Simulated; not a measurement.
# Ge4Pt4Se3, PBE: a self-consistent calculation at fixed positions

Program: an electronic-structure code (development build), plane waves with its own PAW datasets. The cell is a crystal's, with a point defect. It was generated, and needn't be a real material.

## Input

Lengths are in Å, energies in eV and positions fractional. Keys for the starting density, mixing and convergence are left out.

```yaml
crystal:
  lattice:
    - [6.059673, -0.004613, 0.002881]
    - [-0.004657, 6.277903, 0.004163]
    - [0.00287, 0.004108, 6.033435]
  atoms:
    - { symbol: Ge, position: [0.372835, 0.170124, 0.635252] }
    - { symbol: Ge, position: [0.588021, 0.840246, 0.116757] }
    - { symbol: Ge, position: [0.105915, 0.110875, 0.079419] }
    - { symbol: Ge, position: [0.899977, 0.876461, 0.597833] }
    - { symbol: Pt, position: [0.023747, 0.716531, 0.995584] }
    - { symbol: Pt, position: [0.011667, 0.260546, 0.488974] }
    - { symbol: Pt, position: [0.466642, 0.752771, 0.510085] }
    - { symbol: Pt, position: [0.520962, 0.293194, 0.958636] }
    - { symbol: Se, position: [0.623762, 0.407613, 0.369055] }
    - { symbol: Se, position: [0.91446, 0.352803, 0.879659] }
    - { symbol: Se, position: [0.099557, 0.645902, 0.398055] }
kpoints:
  mp_grid: { grid: [3, 3, 3], shift: [0.0, 0.5, 0.5] }
magnetization:
  spin_polarized: false
scf:
  occupations: { method: fermi_dirac }
  lower_state_search: "off"
hamiltonian:
  pseudopotentials: { kind: paw }
  xc: pbe
basis:
  ecutwfc: 420
```

## Result

- Free energy: -83680.6867 eV per cell, -7607.3352 eV per atom (its zero depends on the PAW datasets)
- Energy extrapolated to zero smearing: -83680.6473 eV per cell
- Valence electrons: 176
- k-points at the start of the run: 14
- Spin: not polarised

Electrons near each atom are the smooth valence density's integral over a sphere (radii in Å: Ge 1.40, Pt 1.40, Se 1.40). The spheres may overlap, only waves up to 11 Å⁻¹ are summed, and the values aren't ionic charges.

| Atom | Electrons |
|---|---|
| Ge 1 | 13.12 |
| Ge 2 | 12.48 |
| Ge 3 | 12.96 |
| Ge 4 | 12.97 |
| Pt 5 | 16.98 |
| Pt 6 | 17.13 |
| Pt 7 | 16.99 |
| Pt 8 | 17.02 |
| Se 9 | 15.06 |
| Se 10 | 15.35 |
| Se 11 | 15.37 |

Long-wave Fourier components of the smooth valence density, as its integral over the cell times exp(-iG·r), in electrons:

| h k l | d, Å | Re | Im |
|---|---|---|---|
| 0 1 0 | 6.278 | -6.38 | -7.47 |
| 1 0 0 | 6.060 | 14.5 | 1.47 |
| 0 0 1 | 6.033 | -9.50 | -2.53 |
| 1 -1 0 | 4.363 | -1.87 | -11.9 |
| 1 1 0 | 4.357 | -0.64 | -4.97 |
| 0 1 1 | 4.353 | 19.2 | -2.68 |
| 0 1 -1 | 4.347 | -11.0 | -16.6 |
| 1 0 1 | 4.278 | 4.69 | 11.1 |
| 1 0 -1 | 4.274 | 4.49 | 1.83 |
| 1 -1 -1 | 3.536 | -7.46 | -19.0 |
| 1 -1 1 | 3.535 | 3.48 | -17.2 |
| 1 1 1 | 3.535 | -11.1 | -0.47 |
| 1 1 -1 | 3.529 | 0.81 | 17.7 |
| 0 2 0 | 3.139 | -51.6 | 14.0 |

This state isn't known to be the ground state.
